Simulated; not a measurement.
# Cr, PBE: a self-consistent calculation at fixed positions

Program: an electronic-structure code (development build), plane waves with its own PAW datasets. The system is an isolated atom, molecule or cluster in a periodic box.

## Input

Lengths are in Å, energies in eV and positions fractional. Keys for the starting density, mixing and convergence are left out.

```yaml
crystal:
  lattice:
    - [5.61156, 0.0, 0.0]
    - [0.0, 5.675269, 0.0]
    - [0.0, 0.0, 8.092773]
  atoms:
    - { symbol: Cr, position: [0.31099, 0.307879, 0.555435] }
kpoints:
  mp_grid: { grid: [1, 1, 1], shift: [0.0, 0.0, 0.0] }
magnetization:
  spin_polarized: false
scf:
  occupations: { method: fermi_dirac }
  lower_state_search: "off"
hamiltonian:
  pseudopotentials: { kind: paw }
  xc: pbe
basis:
  ecutwfc: 420
```

## Result

- Free energy: -3369.9593 eV per cell, -3369.9593 eV per atom (its zero depends on the PAW datasets)
- Energy extrapolated to zero smearing: -3369.5730 eV per cell
- Valence electrons: 14
- k-points at the start of the run: 1
- Spin: not polarised

Electrons near each atom are the smooth valence density's integral over a sphere (radii in Å: Cr 1.40). The spheres may overlap, only waves up to 11 Å⁻¹ are summed, and the values aren't ionic charges.

| Atom | Electrons |
|---|---|
| Cr 1 | 12.49 |

Long-wave Fourier components of the smooth valence density, as its integral over the cell times exp(-iG·r), in electrons:

| h k l | d, Å | Re | Im |
|---|---|---|---|
| 0 0 1 | 8.093 | -12.2 | 4.43 |
| 0 1 0 | 5.675 | -4.27 | -11.2 |
| 1 0 0 | 5.612 | -4.47 | -11.1 |
| 0 1 1 | 4.647 | 7.42 | 8.60 |
| 0 1 -1 | 4.647 | 0.17 | 11.4 |
| 1 0 1 | 4.611 | 7.57 | 8.43 |
| 1 0 -1 | 4.611 | 0.40 | 11.3 |
| 0 0 2 | 4.046 | 8.38 | -7.01 |
| 1 1 0 | 3.990 | -7.83 | 7.25 |
| 1 -1 0 | 3.990 | 10.7 | -0.21 |
| 1 1 1 | 3.579 | 4.67 | -9.07 |
| 1 1 -1 | 3.579 | 9.40 | -3.96 |
| 1 -1 1 | 3.579 | -9.52 | 3.67 |
| 1 -1 -1 | 3.579 | -9.66 | -3.29 |

This state isn't known to be the ground state.
